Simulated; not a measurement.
# NaTeZr2F11, a composed functional: a self-consistent calculation at fixed positions

Program: an electronic-structure code (development build), plane waves with its own PAW datasets. The cell is a known structure type with other elements put in, then strained and with its atoms displaced. It was generated, and needn't be a real material.

## Input

Lengths are in Å, energies in eV and positions fractional. Keys for the starting density, mixing and convergence are left out.

```yaml
crystal:
  lattice:
    - [4.743245, 3.353214, -0.01299]
    - [4.843723, -3.488739, -0.088342]
    - [3.703575, -0.129171, -7.136269]
  atoms:
    - { symbol: Na, position: [0.991151, 0.995019, 0.987707] }
    - { symbol: Te, position: [0.00028, 0.995461, 0.494516] }
    - { symbol: Zr, position: [0.53065, 0.496691, 0.767975] }
    - { symbol: Zr, position: [0.488835, 0.506641, 0.240884] }
    - { symbol: F, position: [0.514228, 0.536454, 0.4875] }
    - { symbol: F, position: [0.337337, 0.700142, 0.99621] }
    - { symbol: F, position: [0.64452, 0.321654, 0.022199] }
    - { symbol: F, position: [0.25125, 0.224655, 0.351555] }
    - { symbol: F, position: [0.717865, 0.753536, 0.656598] }
    - { symbol: F, position: [0.279952, 0.266296, 0.882235] }
    - { symbol: F, position: [0.711758, 0.727373, 0.107525] }
    - { symbol: F, position: [0.219035, 0.831569, 0.687896] }
    - { symbol: F, position: [0.171103, 0.783695, 0.295543] }
    - { symbol: F, position: [0.766132, 0.194113, 0.324291] }
    - { symbol: F, position: [0.807401, 0.21194, 0.687718] }
kpoints:
  mp_grid: { grid: [4, 4, 3], shift: [0.0, 0.0, 0.0] }
magnetization:
  spin_polarized: false
scf:
  occupations: { method: fermi_dirac }
  lower_state_search: "off"
hamiltonian:
  pseudopotentials: { kind: paw }
  xc: { exchange: r2scan, correlation: pbesol }
basis:
  ecutwfc: 500
```

## Result

- Free energy: -25836.3452 eV per cell, -1722.4230 eV per atom (its zero depends on the PAW datasets)
- Energy extrapolated to zero smearing: -25836.2380 eV per cell
- Valence electrons: 126
- k-points at the start of the run: 26
- Spin: not polarised

Electrons near each atom are the smooth valence density's integral over a sphere (radii in Å: Na 1.40, Te 1.40, Zr 1.40, F 0.96). The spheres may overlap, only waves up to 11 Å⁻¹ are summed, and the values aren't ionic charges.

| Atom | Electrons |
|---|---|
| Na 1 | 8.28 |
| Te 2 | 14.16 |
| Zr 3 | 10.21 |
| Zr 4 | 10.27 |
| F 5 | 6.79 |
| F 6 | 6.78 |
| F 7 | 6.80 |
| F 8 | 6.79 |
| F 9 | 6.84 |
| F 10 | 6.75 |
| F 11 | 6.81 |
| F 12 | 6.77 |
| F 13 | 6.80 |
| F 14 | 6.82 |
| F 15 | 6.80 |

Long-wave Fourier components of the smooth valence density, as its integral over the cell times exp(-iG·r), in electrons:

| h k l | d, Å | Re | Im |
|---|---|---|---|
| 0 0 1 | 7.096 | -4.86 | -0.64 |
| 0 1 0 | 5.359 | -0.38 | 2.33 |
| 1 0 0 | 5.279 | -7.69 | 1.75 |
| 0 1 1 | 5.120 | -11.0 | 2.01 |
| 1 0 1 | 4.939 | -14.0 | -0.98 |
| 1 1 1 | 4.744 | -3.39 | 0.84 |
| 1 1 0 | 4.231 | 52.6 | -4.27 |
| 1 0 -1 | 3.766 | -6.84 | -1.27 |
| 0 1 -1 | 3.747 | -7.08 | -1.10 |
| 1 1 2 | 3.708 | -0.11 | 0.85 |
| 0 0 2 | 3.548 | 2.61 | 2.07 |
| 0 1 2 | 3.509 | 36.3 | 2.28 |
| 1 -1 0 | 3.419 | 33.4 | -2.19 |
| 1 0 2 | 3.413 | 33.9 | 2.84 |

This state isn't known to be the ground state.
